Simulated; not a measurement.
# TmCl2, PBE +U with spin-orbit coupling: a self-consistent calculation at fixed positions

Program: an electronic-structure code (development build), plane waves with its own PAW datasets. The cell is a known structure type with other elements put in, at an estimated volume, with no exact symmetry. It was generated, and needn't be a real material.

## Input

Lengths are in Å, energies in eV and positions fractional. Keys for the starting density, mixing and convergence are left out.

```yaml
crystal:
  lattice:
    - [0.0, 3.23135104, 3.23135104]
    - [3.23135104, 0.0, 3.23135104]
    - [3.23135104, 3.23135104, 0.0]
  atoms:
    - { symbol: Tm, position: [0.982742334, 0.985641572, 0.020625129] }
    - { symbol: Cl, position: [0.228326403, 0.237253126, 0.239069091] }
    - { symbol: Cl, position: [0.746929495, 0.760010115, 0.742453321] }
kpoints:
  mp_grid: { grid: [5, 5, 5], shift: [0.0, 0.0, 0.0] }
magnetization:
  noncollinear: true
  spin_orbit: true
scf:
  occupations: { method: fermi_dirac, width: 0.0476 }
hamiltonian:
  pseudopotentials: { kind: paw_fr }
  xc: pbe
  hubbard:
    projectors: all-electron-ortho-atomic
    sites: [{ species: Tm, l: f, u_eff: 3.35 }]
    double_counting: amf
basis:
  ecutwfc: 420
```

## Result

- Free energy: -15092.6185 eV per cell, -5030.8728 eV per atom (its zero depends on the PAW datasets)
- Energy extrapolated to zero smearing: -15092.5861 eV per cell
- Valence electrons: 37
- k-points at the start of the run: 63
- Spin: spinor wavefunctions, with every site's spin moment under 0.01 μB

Electrons near each atom are the smooth valence density's integral over a sphere (radii in Å: Tm 1.40, Cl 1.28). The spheres may overlap, only waves up to 11 Å⁻¹ are summed, and the values aren't ionic charges.

| Atom | Electrons |
|---|---|
| Tm 1 | 20.82 |
| Cl 2 | 6.33 |
| Cl 3 | 6.33 |

Eigenvalues of the Hubbard occupation matrices (spin and orbital together):

- Tm 1 4f: 0.38 0.38 1.00 1.00 1.00 1.00 1.00 1.00 1.00 1.00 1.00 1.00 1.00 1.00

Long-wave Fourier components of the smooth valence density, as its integral over the cell times exp(-iG·r), in electrons:

| h k l | d, Å | Re | Im |
|---|---|---|---|
| 0 1 0 | 3.731 | 18.2 | 1.59 |
| 1 0 0 | 3.731 | 18.0 | 1.94 |
| 1 1 1 | 3.731 | 16.3 | 1.03 |
| 0 0 1 | 3.731 | 17.5 | -2.27 |
| 0 1 1 | 3.231 | 8.68 | -1.18 |
| 1 0 1 | 3.231 | 8.74 | -1.42 |
| 1 1 0 | 3.231 | 8.41 | 2.59 |
| 1 1 2 | 2.285 | 17.2 | 0.04 |
| 1 2 1 | 2.285 | 17.1 | 2.72 |
| 1 -1 0 | 2.285 | 17.4 | 0.53 |
| 2 1 1 | 2.285 | 17.0 | 3.24 |
| 0 1 -1 | 2.285 | 17.1 | 2.67 |
| 1 0 -1 | 2.285 | 17.0 | 3.19 |
| 0 1 2 | 1.949 | 11.0 | -1.94 |

A later search on this cell and these settings reached a state 312 meV per atom lower, so the state above isn't the ground state. An open f shell has many self-consistent states, and a run often ends in a higher one.
